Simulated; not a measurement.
# Nb3O18Ba6Tb3, PBE: a self-consistent calculation at fixed positions

Program: an electronic-structure code (development build), plane waves with its own PAW datasets. The cell is a slab in vacuum. It was generated, and needn't be a real material.

## Input

Lengths are in Å, energies in eV and positions fractional. Keys for the starting density, mixing and convergence are left out.

```yaml
crystal:
  lattice:
    - [6.066514, 0.0, 0.0]
    - [2.868599, 9.971777, 0.0]
    - [0.0, 0.0, 24.14421032]
  atoms:
    - { symbol: Nb, position: [0.662324, 0.765918, 0.40581667] }
    - { symbol: Nb, position: [0.940734, 0.21268, 0.51035064] }
    - { symbol: Nb, position: [0.207046, 0.653174, 0.61454835] }
    - { symbol: O, position: [0.521339, 0.62256, 0.43016029] }
    - { symbol: O, position: [0.797875, 0.080505, 0.53790298] }
    - { symbol: O, position: [0.063593, 0.515609, 0.64584939] }
    - { symbol: O, position: [0.340999, 0.871425, 0.3889729] }
    - { symbol: O, position: [0.616997, 0.325827, 0.48885986] }
    - { symbol: O, position: [0.907552, 0.773923, 0.59446804] }
    - { symbol: O, position: [0.790595, 0.898331, 0.37783563] }
    - { symbol: O, position: [0.065784, 0.356092, 0.48501626] }
    - { symbol: O, position: [0.344938, 0.800058, 0.59930813] }
    - { symbol: O, position: [0.97084, 0.659539, 0.43324957] }
    - { symbol: O, position: [0.260038, 0.102377, 0.53271519] }
    - { symbol: O, position: [0.551497, 0.531891, 0.64184135] }
    - { symbol: Ba, position: [0.864212, 0.390075, 0.38097972] }
    - { symbol: Ba, position: [0.110497, 0.864722, 0.48531243] }
    - { symbol: Ba, position: [0.399162, 0.292617, 0.59227953] }
    - { symbol: Ba, position: [0.500657, 0.122845, 0.42914826] }
    - { symbol: Ba, position: [0.756852, 0.562519, 0.53528004] }
    - { symbol: Ba, position: [0.02887, 0.030462, 0.64274211] }
    - { symbol: O, position: [0.362175, 0.39368, 0.37696595] }
    - { symbol: O, position: [0.62458, 0.858916, 0.47961248] }
    - { symbol: O, position: [0.928377, 0.282508, 0.58537774] }
    - { symbol: O, position: [0.981583, 0.124217, 0.44251577] }
    - { symbol: O, position: [0.260493, 0.572567, 0.54569981] }
    - { symbol: O, position: [0.529972, 0.015154, 0.64794873] }
    - { symbol: Tb, position: [0.038309, 0.041451, 0.35205127] }
    - { symbol: Tb, position: [0.308499, 0.483789, 0.46100726] }
    - { symbol: Tb, position: [0.606278, 0.92241, 0.56893322] }
kpoints:
  mp_grid: { grid: [3, 2, 1], shift: [0.0, 0.0, 0.0] }
magnetization:
  spin_polarized: false
scf:
  occupations: { method: fermi_dirac }
  lower_state_search: "off"
hamiltonian:
  pseudopotentials: { kind: paw }
  xc: pbe
efield:
  axis: 3
  dipole_correction: true
basis:
  ecutwfc: 420
```

## Result

- Free energy: -89413.2899 eV per cell, -2980.4430 eV per atom (its zero depends on the PAW datasets)
- Energy extrapolated to zero smearing: -89411.9172 eV per cell
- Valence electrons: 264
- k-points at the start of the run: 4
- Spin: not polarised

Electrons near each atom are the smooth valence density's integral over a sphere (radii in Å: Nb 1.40, O 0.95, Ba 1.40, Tb 1.40). The spheres may overlap, only waves up to 11 Å⁻¹ are summed, and the values aren't ionic charges.

| Atom | Electrons |
|---|---|
| Nb 1 | 11.94 |
| Nb 2 | 12.41 |
| Nb 3 | 11.95 |
| O 4 | 5.66 |
| O 5 | 5.72 |
| O 6 | 5.49 |
| O 7 | 5.65 |
| O 8 | 5.69 |
| O 9 | 5.71 |
| O 10 | 5.69 |
| O 11 | 5.73 |
| O 12 | 5.66 |
| O 13 | 5.63 |
| O 14 | 5.65 |
| O 15 | 5.40 |
| Ba 16 | 7.33 |
| Ba 17 | 7.37 |
| Ba 18 | 7.33 |
| Ba 19 | 7.36 |
| Ba 20 | 7.35 |
| Ba 21 | 7.30 |
| O 22 | 5.50 |
| O 23 | 5.66 |
| O 24 | 5.63 |
| O 25 | 5.77 |
| O 26 | 5.76 |
| O 27 | 5.51 |
| Tb 28 | 16.92 |
| Tb 29 | 17.04 |
| Tb 30 | 17.06 |

Long-wave Fourier components of the smooth valence density, as its integral over the cell times exp(-iG·r), in electrons:

| h k l | d, Å | Re | Im |
|---|---|---|---|
| 0 0 1 | 24.144 | -220 | 1.35 |
| 0 0 2 | 12.072 | 116 | -1.48 |
| 0 1 0 | 9.972 | 14.1 | 6.99 |
| 0 1 1 | 9.217 | -14.1 | -11.4 |
| 0 1 -1 | 9.217 | -1.28 | 2.38 |
| 0 0 3 | 8.048 | -11.9 | 0.09 |
| 0 1 2 | 7.688 | 1.28 | 1.18 |
| 0 1 -2 | 7.688 | -13.4 | -7.05 |
| 0 1 3 | 6.263 | 13.6 | 23.8 |
| 0 1 -3 | 6.263 | 17.5 | 4.59 |
| 0 0 4 | 6.036 | -43.1 | 1.87 |
| 1 0 0 | 5.830 | 7.43 | -3.90 |
| 1 1 0 | 5.777 | 6.59 | 3.94 |
| 1 0 1 | 5.667 | 1.68 | -6.33 |

This state isn't known to be the ground state.
